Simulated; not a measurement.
# GaHSnBa, a composed functional with spin-orbit coupling: a self-consistent calculation at fixed positions

Program: an electronic-structure code (development build), plane waves with its own PAW datasets. The cell matches entry 4124025 of the Crystallography Open Database, at 1.009 times its volume per atom.

## Input

Lengths are in Å, energies in eV and positions fractional. Keys for the starting density, mixing and convergence are left out.

```yaml
crystal:
  lattice:
    - [4.605002, 0.0, 0.0]
    - [-2.302501, 3.98805, 0.0]
    - [0.0, 0.0, 5.441774]
  atoms:
    - { symbol: Ga, position: [0.6667, 0.3333, 0.5877] }
    - { symbol: H, position: [0.6667, 0.3333, 0.9092] }
    - { symbol: Sn, position: [0.3333, 0.6667, 0.4594] }
    - { symbol: Ba, position: [0.0, 0.0, 0.0] }
kpoints:
  mp_grid: { grid: [3, 3, 2], shift: [0, 0, 0] }
magnetization:
  noncollinear: true
  spin_orbit: true
scf:
  occupations: { method: fermi_dirac }
hamiltonian:
  pseudopotentials: { kind: paw_fr }
  xc:
    exchange: pbe
    correlation: pbe
    exx: { coeff: 0.334, omega: 0.235 }
basis:
  ecutwfc: 420
```

## Result

The hybrid ran on the mesh above. Its free energy and density were then corrected to a 5×5×4 mesh, by adding the change that a PBE run showed between the two meshes.

- Free energy: -15779.5863 eV per cell, -3944.8966 eV per atom (its zero depends on the PAW datasets)
- Valence electrons: 38
- k-points at the start of the run: 8
- Spin: spinor wavefunctions, with every site's spin moment under 0.01 μB

Electrons near each atom are the smooth valence density's integral over a sphere (radii in Å: Ga 1.40, H 0.66, Sn 1.40, Ba 1.40). The spheres may overlap, only waves up to 11 Å⁻¹ are summed, and the values aren't ionic charges.

| Atom | Electrons |
|---|---|
| Ga 1 | 12.02 |
| H 2 | 0.66 |
| Sn 3 | 12.33 |
| Ba 4 | 7.32 |

Long-wave Fourier components of the smooth valence density, as its integral over the cell times exp(-iG·r), in electrons:

| h k l | d, Å | Re | Im |
|---|---|---|---|
| 0 0 1 | 5.442 | -13.4 | 3.52 |
| 0 1 0 | 3.988 | -5.56 | -0.93 |
| 1 0 0 | 3.988 | -5.56 | 0.93 |
| 1 -1 0 | 3.988 | -5.57 | -0.93 |
| 0 1 1 | 3.217 | 18.3 | -2.41 |
| 0 1 -1 | 3.217 | 5.14 | 0.69 |
| 1 0 1 | 3.217 | 5.14 | -0.69 |
| 1 0 -1 | 3.217 | 18.3 | 2.41 |
| 1 -1 1 | 3.217 | 18.3 | -2.41 |
| 1 -1 -1 | 3.217 | 5.15 | 0.69 |
| 0 0 2 | 2.721 | 13.4 | -3.45 |
| 1 1 0 | 2.303 | 16.2 | 0.00 |
| 1 -2 0 | 2.303 | 16.2 | 0.00 |
| 2 -1 0 | 2.303 | 16.2 | 0.00 |

This state isn't known to be the ground state.
